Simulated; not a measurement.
# Ru2LaO6Ag3, r2SCAN: a self-consistent calculation at fixed positions

Program: an electronic-structure code (development build), plane waves with its own PAW datasets. The cell is a slab in vacuum. It was generated, and needn't be a real material.

## Input

Lengths are in Å, energies in eV and positions fractional. Keys for the starting density, mixing and convergence are left out.

```yaml
crystal:
  lattice:
    - [5.436217, 0.0, 0.0]
    - [2.446858, 9.157237, 0.0]
    - [0.0, 0.0, 11.956734]
  atoms:
    - { symbol: Ru, position: [0.851135, 0.185506, 0.146131] }
    - { symbol: Ru, position: [0.426792, 0.050114, 0.047861] }
    - { symbol: La, position: [0.304453, 0.321365, 0.258069] }
    - { symbol: O, position: [0.49901, 0.261008, 0.098648] }
    - { symbol: O, position: [0.746538, 0.984468, 0.114929] }
    - { symbol: O, position: [0.456399, 0.501896, 0.274114] }
    - { symbol: O, position: [0.26961, 0.875402, 0.014501] }
    - { symbol: O, position: [0.214733, 0.089492, 0.218519] }
    - { symbol: O, position: [0.933767, 0.388256, 0.18194] }
    - { symbol: Ag, position: [0.356314, 0.683875, 0.152057] }
    - { symbol: Ag, position: [0.88986, 0.547372, 0.043785] }
    - { symbol: Ag, position: [0.84859, 0.788083, 0.230707] }
kpoints:
  mp_grid: { grid: [4, 2, 1], shift: [0.0, 0.5, 0.0] }
magnetization:
  spin_polarized: false
scf:
  occupations: { method: fermi_dirac }
  lower_state_search: "off"
hamiltonian:
  pseudopotentials: { kind: paw }
  xc: r2scan
basis:
  ecutwfc: 500
```

## Result

- Free energy: -44256.3991 eV per cell, -3688.0333 eV per atom (its zero depends on the PAW datasets)
- Energy extrapolated to zero smearing: -44256.2245 eV per cell
- Valence electrons: 136
- k-points at the start of the run: 4
- Spin: not polarised

Electrons near each atom are the smooth valence density's integral over a sphere (radii in Å: Ru 1.40, La 1.40, O 0.95, Ag 1.40). The spheres may overlap, only waves up to 11 Å⁻¹ are summed, and the values aren't ionic charges.

| Atom | Electrons |
|---|---|
| Ru 1 | 14.98 |
| Ru 2 | 14.94 |
| La 3 | 8.59 |
| O 4 | 5.69 |
| O 5 | 5.60 |
| O 6 | 5.58 |
| O 7 | 5.40 |
| O 8 | 5.51 |
| O 9 | 5.62 |
| Ag 10 | 17.84 |
| Ag 11 | 17.81 |
| Ag 12 | 17.81 |

Long-wave Fourier components of the smooth valence density, as its integral over the cell times exp(-iG·r), in electrons:

| h k l | d, Å | Re | Im |
|---|---|---|---|
| 0 0 1 | 11.957 | 72.1 | -90.3 |
| 0 1 0 | 9.157 | -0.13 | 4.43 |
| 0 1 1 | 7.270 | 7.72 | 4.63 |
| 0 1 -1 | 7.270 | 2.70 | -0.77 |
| 0 0 2 | 5.978 | -14.5 | -65.9 |
| 1 0 0 | 5.252 | -0.03 | 3.78 |
| 1 1 0 | 5.168 | -10.6 | 0.06 |
| 0 1 2 | 5.006 | 4.68 | -7.45 |
| 0 1 -2 | 5.006 | 6.30 | 2.37 |
| 1 0 1 | 4.809 | 2.72 | 2.10 |
| 1 0 -1 | 4.809 | -4.60 | 5.84 |
| 1 1 1 | 4.744 | -2.48 | -10.4 |
| 1 1 -1 | 4.744 | -17.0 | -8.54 |
| 0 2 0 | 4.579 | -5.63 | -16.7 |

This state isn't known to be the ground state.
